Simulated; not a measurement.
# Ge3Yb3AuAg2, PBE: a self-consistent calculation at fixed positions

Program: an electronic-structure code (development build), plane waves with its own PAW datasets. The cell is a crystal's, with a point defect. It was generated, and needn't be a real material.

## Input

Lengths are in Å, energies in eV and positions fractional. Keys for the starting density, mixing and convergence are left out.

```yaml
crystal:
  lattice:
    - [6.954682, 0.155675, 0.130499]
    - [-3.342523, 6.316447, 0.059168]
    - [0.076583, 0.08431, 4.146831]
  atoms:
    - { symbol: Ge, position: [0.995307, 0.98037, 0.024637] }
    - { symbol: Yb, position: [0.564509, 0.976232, 0.0251] }
    - { symbol: Yb, position: [0.402622, 0.402191, 0.972861] }
    - { symbol: Yb, position: [0.001872, 0.569662, 0.953386] }
    - { symbol: Ge, position: [0.339219, 0.670949, 0.483599] }
    - { symbol: Ge, position: [0.630435, 0.32259, 0.495862] }
    - { symbol: Au, position: [0.269107, 0.022599, 0.51976] }
    - { symbol: Ag, position: [0.731266, 0.765725, 0.494074] }
    - { symbol: Ag, position: [0.031803, 0.257128, 0.515352] }
kpoints:
  mp_grid: { grid: [3, 3, 4], shift: [0.5, 0.5, 0.0] }
magnetization:
  spin_polarized: false
scf:
  occupations: { method: fermi_dirac }
  lower_state_search: "off"
hamiltonian:
  pseudopotentials: { kind: paw }
  xc: pbe
basis:
  ecutwfc: 420
```

## Result

- Free energy: -82604.5381 eV per cell, -9178.2820 eV per atom (its zero depends on the PAW datasets)
- Energy extrapolated to zero smearing: -82604.3207 eV per cell
- Valence electrons: 171
- k-points at the start of the run: 19
- Spin: not polarised

Electrons near each atom are the smooth valence density's integral over a sphere (radii in Å: Ge 1.40, Yb 1.40, Au 1.40, Ag 1.40). The spheres may overlap, only waves up to 11 Å⁻¹ are summed, and the values aren't ionic charges.

| Atom | Electrons |
|---|---|
| Ge 1 | 12.99 |
| Yb 2 | 22.11 |
| Yb 3 | 22.14 |
| Yb 4 | 22.04 |
| Ge 5 | 13.19 |
| Ge 6 | 13.10 |
| Au 7 | 17.99 |
| Ag 8 | 18.19 |
| Ag 9 | 18.12 |

Long-wave Fourier components of the smooth valence density, as its integral over the cell times exp(-iG·r), in electrons:

| h k l | d, Å | Re | Im |
|---|---|---|---|
| 0 1 0 | 6.386 | 2.72 | -1.23 |
| 1 0 0 | 6.214 | -5.94 | -8.35 |
| 1 -1 0 | 5.997 | 5.14 | 4.17 |
| 0 0 1 | 4.142 | 0.14 | 5.30 |
| 1 1 0 | 3.700 | -17.6 | 6.50 |
| 1 -2 0 | 3.563 | 7.48 | 9.62 |
| 0 1 1 | 3.538 | -3.21 | -6.35 |
| 1 0 1 | 3.531 | 3.92 | 5.69 |
| 2 -1 0 | 3.473 | -2.74 | -1.61 |
| 1 -1 1 | 3.429 | -5.09 | -2.24 |
| 0 1 -1 | 3.416 | -9.00 | 12.4 |
| 1 -1 -1 | 3.388 | -14.0 | -1.22 |
| 1 0 -1 | 3.368 | -5.29 | -5.49 |
| 0 2 0 | 3.193 | 16.6 | 10.3 |

This state isn't known to be the ground state.
